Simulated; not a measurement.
# NRu3Si2, PBEsol with spin-orbit coupling: a self-consistent calculation at fixed positions

Program: an electronic-structure code (development build), plane waves with its own PAW datasets. The cell is a known structure type with other elements put in, then strained and with its atoms displaced. It was generated, and needn't be a real material.

## Input

Lengths are in Å, energies in eV and positions fractional. Keys for the starting density, mixing and convergence are left out.

```yaml
crystal:
  lattice:
    - [5.372354, 0.001916, 0.002022]
    - [-2.684518, 4.64821, -0.002858]
    - [0.001108, -0.001168, 2.939782]
  atoms:
    - { symbol: "N", position: [0.012213, 0.00036, 0.990869] }
    - { symbol: Ru, position: [0.498476, 0.009617, 0.494877], spin: 2, spin_axis: [0.75383, -0.6478, -0.10995] }
    - { symbol: Ru, position: [0.508373, 0.496929, 0.500402], spin: 2, spin_axis: [0.75383, -0.6478, -0.10995] }
    - { symbol: Ru, position: [0.996403, 0.506989, 0.502355], spin: 2, spin_axis: [0.75383, -0.6478, -0.10995] }
    - { symbol: Si, position: [0.321433, 0.652751, 0.998413] }
    - { symbol: Si, position: [0.678583, 0.339217, 0.979346] }
kpoints:
  mp_grid: { grid: [4, 4, 6], shift: [0.0, 0.0, 0.5] }
magnetization:
  noncollinear: true
  spin_orbit: true
scf:
  occupations: { method: fermi_dirac }
hamiltonian:
  pseudopotentials: { kind: paw_fr }
  xc: pbesol
basis:
  ecutwfc: 420
```

## Result

- Free energy: -19064.0970 eV per cell, -3177.3495 eV per atom (its zero depends on the PAW datasets)
- Energy extrapolated to zero smearing: -19064.0074 eV per cell
- Valence electrons: 61
- k-points at the start of the run: 96
- Spin: spinor wavefunctions
- Total spin moment of the cell: about (0.0, 0.0, -0.7) μB

Electrons near each atom are the smooth valence density's integral over a sphere (radii in Å: N 1.02, Ru 1.40, Si 1.40). The spheres may overlap, only waves up to 11 Å⁻¹ are summed, and the values aren't ionic charges. The spin moments are the program's own, under a smooth weight round each atom that overlaps its neighbours', so an atom can show some of a neighbour's spin and they needn't add up to the total.

| Atom | Electrons | Spin moment (x, y, z), μB |
|---|---|---|
| N 1 | 4.11 | -0.01, 0.01, -0.95 |
| Ru 2 | 16.08 | 0.00, 0.00, 0.12 |
| Ru 3 | 16.17 | 0.00, 0.00, 0.09 |
| Ru 4 | 16.33 | 0.00, 0.00, 0.06 |
| Si 5 | 5.73 | 0.00, 0.00, 0.01 |
| Si 6 | 6.43 | 0.00, 0.00, 0.01 |

Long-wave Fourier components of the smooth valence density, as its integral over the cell times exp(-iG·r), in electrons:

| h k l | d, Å | Re | Im |
|---|---|---|---|
| 1 0 0 | 4.653 | -10.7 | 0.56 |
| 1 -1 0 | 4.650 | -11.0 | -2.93 |
| 0 1 0 | 4.649 | -11.2 | -0.57 |
| 0 0 1 | 2.940 | -23.2 | 0.23 |
| 2 -1 0 | 2.686 | -4.14 | 0.55 |
| 1 1 0 | 2.686 | -4.18 | 0.17 |
| 1 -2 0 | 2.684 | -4.08 | 0.34 |
| 1 -1 1 | 2.486 | 10.0 | 1.72 |
| 1 0 1 | 2.486 | 9.92 | -0.26 |
| 0 1 -1 | 2.486 | 9.89 | 0.58 |
| 1 0 -1 | 2.485 | 10.1 | -1.17 |
| 0 1 1 | 2.484 | 9.99 | -0.04 |
| 1 -1 -1 | 2.484 | 9.86 | 1.22 |
| 2 0 0 | 2.327 | 23.8 | -0.68 |

This state isn't known to be the ground state.
